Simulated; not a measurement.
# Cr3TiS4, r2SCAN: a self-consistent calculation at fixed positions

Program: an electronic-structure code (development build), plane waves with its own PAW datasets. The cell is a known structure type with other elements put in, at an estimated volume. It was generated, and needn't be a real material.

## Input

Lengths are in Å, energies in eV and positions fractional. Keys for the starting density, mixing and convergence are left out.

```yaml
crystal:
  lattice:
    - [5.36817382, 0.0, 0.0]
    - [0.0, 5.36817382, 0.0]
    - [0.0, 0.0, 5.36817382]
  atoms:
    - { symbol: Cr, position: [0.5, 0.0, 0.0], spin: 3.0 }
    - { symbol: Cr, position: [0.0, 0.5, 0.0], spin: 3.0 }
    - { symbol: Cr, position: [0.0, 0.0, 0.5], spin: 3.0 }
    - { symbol: Ti, position: [0.0, 0.0, 0.0], spin: 1.0 }
    - { symbol: S, position: [0.2372, 0.2372, 0.2372], spin: 0.0 }
    - { symbol: S, position: [0.2372, 0.7628, 0.7628], spin: 0.0 }
    - { symbol: S, position: [0.7628, 0.7628, 0.2372], spin: 0.0 }
    - { symbol: S, position: [0.7628, 0.2372, 0.7628], spin: 0.0 }
kpoints:
  mp_grid: { grid: [4, 4, 4], shift: [0.5, 0.5, 0.5] }
magnetization:
  spin_polarized: true
scf:
  occupations: { method: fermi_dirac, width: 0.0493 }
hamiltonian:
  pseudopotentials: { kind: paw }
  xc: r2scan
basis:
  ecutwfc: 500
```

## Result

- Free energy: -16281.2841 eV per cell, -2035.1605 eV per atom (its zero depends on the PAW datasets)
- Energy extrapolated to zero smearing: -16281.2720 eV per cell
- Valence electrons: 78
- k-points at the start of the run: 32 (the crystal's symmetry wasn't imposed)
- Spin: collinear
- Total spin moment of the cell: about 3.4 μB

Electrons near each atom are the smooth valence density's integral over a sphere (radii in Å: Cr 1.40, Ti 1.40, S 1.32). The spheres may overlap, only waves up to 11 Å⁻¹ are summed, and the values aren't ionic charges. The spin moments are the program's own, from other spheres that don't overlap.

| Atom | Electrons | Spin moment, μB |
|---|---|---|
| Cr 1 | 13.67 | -2.94 |
| Cr 2 | 13.64 | 2.88 |
| Cr 3 | 13.64 | 2.88 |
| Ti 4 | 12.02 | 0.08 |
| S 5 | 5.73 | -0.02 |
| S 6 | 5.73 | -0.02 |
| S 7 | 5.73 | -0.02 |
| S 8 | 5.73 | -0.02 |

Long-wave Fourier components of the smooth valence density, as its integral over the cell times exp(-iG·r), in electrons:

| h k l | d, Å | Re | Im |
|---|---|---|---|
| 0 0 1 | 5.368 | 23.6 | 0.00 |
| 0 1 0 | 5.368 | 23.6 | 0.00 |
| 1 0 0 | 5.368 | 23.6 | 0.00 |
| 0 1 1 | 3.796 | -1.85 | 0.00 |
| 0 1 -1 | 3.796 | -1.85 | 0.00 |
| 1 0 1 | 3.796 | -1.93 | 0.00 |
| 1 0 -1 | 3.796 | -1.93 | 0.00 |
| 1 1 0 | 3.796 | -1.93 | 0.00 |
| 1 -1 0 | 3.796 | -1.93 | 0.00 |
| 1 1 1 | 3.099 | -21.2 | 11.1 |
| 1 1 -1 | 3.099 | -21.2 | -11.1 |
| 1 -1 1 | 3.099 | -21.2 | -11.1 |
| 1 -1 -1 | 3.099 | -21.2 | 11.1 |
| 0 0 2 | 2.684 | 24.4 | 0.00 |

This state isn't known to be the ground state.
